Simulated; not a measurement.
# Sr2CrO4, r2SCAN: a self-consistent calculation at fixed positions

Program: an electronic-structure code (development build), plane waves with its own PAW datasets. The cell is a known structure type with other elements put in, at an estimated volume. It was generated, and needn't be a real material.

## Input

Lengths are in Å, energies in eV and positions fractional. Keys for the starting density, mixing and convergence are left out.

```yaml
crystal:
  lattice:
    - [0.0, 3.8079566, 0.0]
    - [3.8079566, 0.0, 0.0]
    - [1.9039783, 1.9039783, -6.27180188]
  atoms:
    - { symbol: Sr, position: [0.1468, 0.1468, 0.7064] }
    - { symbol: Sr, position: [0.8532, 0.8532, 0.2936] }
    - { symbol: Cr, position: [0.5, 0.5, 0.0] }
    - { symbol: O, position: [0.5, 0.0, 0.0] }
    - { symbol: O, position: [0.0, 0.5, 0.0] }
    - { symbol: O, position: [0.3389, 0.3389, 0.3222] }
    - { symbol: O, position: [0.6611, 0.6611, 0.6778] }
kpoints:
  mp_grid: { grid: [5, 5, 3], shift: [0.0, 0.0, 0.0] }
magnetization:
  spin_polarized: true
scf:
  occupations: { method: fermi_dirac }
hamiltonian:
  pseudopotentials: { kind: paw }
  xc: r2scan
total_charge: -2
basis:
  ecutwfc: 500
```

## Result

- Free energy: -12751.8273 eV per cell, -1821.6896 eV per atom (its zero depends on the PAW datasets)
- Energy extrapolated to zero smearing: -12751.7968 eV per cell
- Valence electrons: 60
- k-points at the start of the run: 24
- Spin: collinear
- Total spin moment of the cell: about 3.1 μB

Electrons near each atom are the smooth valence density's integral over a sphere (radii in Å: Sr 1.40, Cr 1.40, O 0.95). The spheres may overlap, only waves up to 11 Å⁻¹ are summed, and the values aren't ionic charges. The spin moments are the program's own, from other spheres that don't overlap.

| Atom | Electrons | Spin moment, μB |
|---|---|---|
| Sr 1 | 8.31 | -0.01 |
| Sr 2 | 8.31 | -0.01 |
| Cr 3 | 14.86 | 2.45 |
| O 4 | 5.90 | 0.06 |
| O 5 | 5.90 | 0.06 |
| O 6 | 5.76 | 0.01 |
| O 7 | 5.76 | 0.01 |

Long-wave Fourier components of the smooth valence density, as its integral over the cell times exp(-iG·r), in electrons:

| h k l | d, Å | Re | Im |
|---|---|---|---|
| 0 0 1 | 6.272 | 14.6 | 0.00 |
| 0 1 0 | 3.644 | -8.93 | 0.00 |
| 0 1 1 | 3.644 | -8.93 | 0.00 |
| 1 0 0 | 3.644 | -8.93 | 0.00 |
| 1 0 1 | 3.644 | -8.93 | 0.00 |
| 0 0 2 | 3.136 | 4.90 | 0.00 |
| 0 1 2 | 2.815 | -8.29 | 0.00 |
| 0 1 -1 | 2.815 | -8.29 | 0.00 |
| 1 0 2 | 2.815 | -8.29 | 0.00 |
| 1 0 -1 | 2.815 | -8.29 | 0.00 |
| 1 1 1 | 2.693 | 16.8 | 0.00 |
| 1 -1 0 | 2.693 | 16.8 | 0.00 |
| 1 1 0 | 2.474 | -5.13 | 0.00 |
| 1 1 2 | 2.474 | -5.13 | 0.00 |

This state isn't known to be the ground state.
